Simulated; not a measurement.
# HgSb2K4, PBE: a self-consistent calculation at fixed positions

Program: an electronic-structure code (development build), plane waves with its own PAW datasets. The cell is a known structure type with other elements put in, then strained and with its atoms displaced. It was generated, and needn't be a real material.

## Input

Lengths are in Å, energies in eV and positions fractional. Keys for the starting density, mixing and convergence are left out.

```yaml
crystal:
  lattice:
    - [2.924025, 5.172592, 0.055081]
    - [-2.962977, 5.195081, -0.015184]
    - [-2.837432, 1.776087, 9.448936]
  atoms:
    - { symbol: Hg, position: [0.952366, 0.99003, 0.989439] }
    - { symbol: Sb, position: [0.052402, 0.857422, 0.257265] }
    - { symbol: Sb, position: [0.915245, 0.190419, 0.710889] }
    - { symbol: K, position: [0.417634, 0.171437, 0.163311] }
    - { symbol: K, position: [0.59983, 0.781706, 0.834092] }
    - { symbol: K, position: [0.210013, 0.599394, 0.639005] }
    - { symbol: K, position: [0.831355, 0.390856, 0.378406] }
kpoints:
  mp_grid: { grid: [4, 4, 2], shift: [0.5, 0.0, 0.0] }
magnetization:
  spin_polarized: false
scf:
  occupations: { method: fermi_dirac }
  lower_state_search: "off"
hamiltonian:
  pseudopotentials: { kind: paw }
  xc: pbe
basis:
  ecutwfc: 420
```

## Result

- Free energy: -32936.2306 eV per cell, -4705.1758 eV per atom (its zero depends on the PAW datasets)
- Energy extrapolated to zero smearing: -32936.2298 eV per cell
- Valence electrons: 86
- k-points at the start of the run: 16
- Spin: not polarised

Electrons near each atom are the smooth valence density's integral over a sphere (radii in Å: Hg 1.40, Sb 1.40, K 1.40). The spheres may overlap, only waves up to 11 Å⁻¹ are summed, and the values aren't ionic charges.

| Atom | Electrons |
|---|---|
| Hg 1 | 18.70 |
| Sb 2 | 13.21 |
| Sb 3 | 13.19 |
| K 4 | 7.85 |
| K 5 | 7.83 |
| K 6 | 7.84 |
| K 7 | 7.86 |

Long-wave Fourier components of the smooth valence density, as its integral over the cell times exp(-iG·r), in electrons:

| h k l | d, Å | Re | Im |
|---|---|---|---|
| 0 0 1 | 9.475 | 11.9 | 1.53 |
| 1 1 0 | 5.092 | 28.6 | 3.57 |
| 1 0 0 | 5.043 | 31.7 | 7.23 |
| 0 1 1 | 5.039 | 28.5 | -0.19 |
| 1 1 1 | 4.882 | 15.5 | 9.42 |
| 0 1 0 | 4.856 | 22.2 | -0.47 |
| 1 0 -1 | 4.764 | 10.6 | 4.68 |
| 0 0 2 | 4.738 | -14.0 | -2.51 |
| 1 0 1 | 4.193 | -3.66 | 2.59 |
| 1 1 -1 | 4.172 | -5.77 | 5.46 |
| 0 1 2 | 4.129 | -5.24 | -0.52 |
| 1 1 2 | 3.845 | 15.2 | 2.81 |
| 0 1 -1 | 3.843 | 19.3 | 7.51 |
| 1 0 -2 | 3.751 | 14.9 | 3.52 |

This state isn't known to be the ground state.
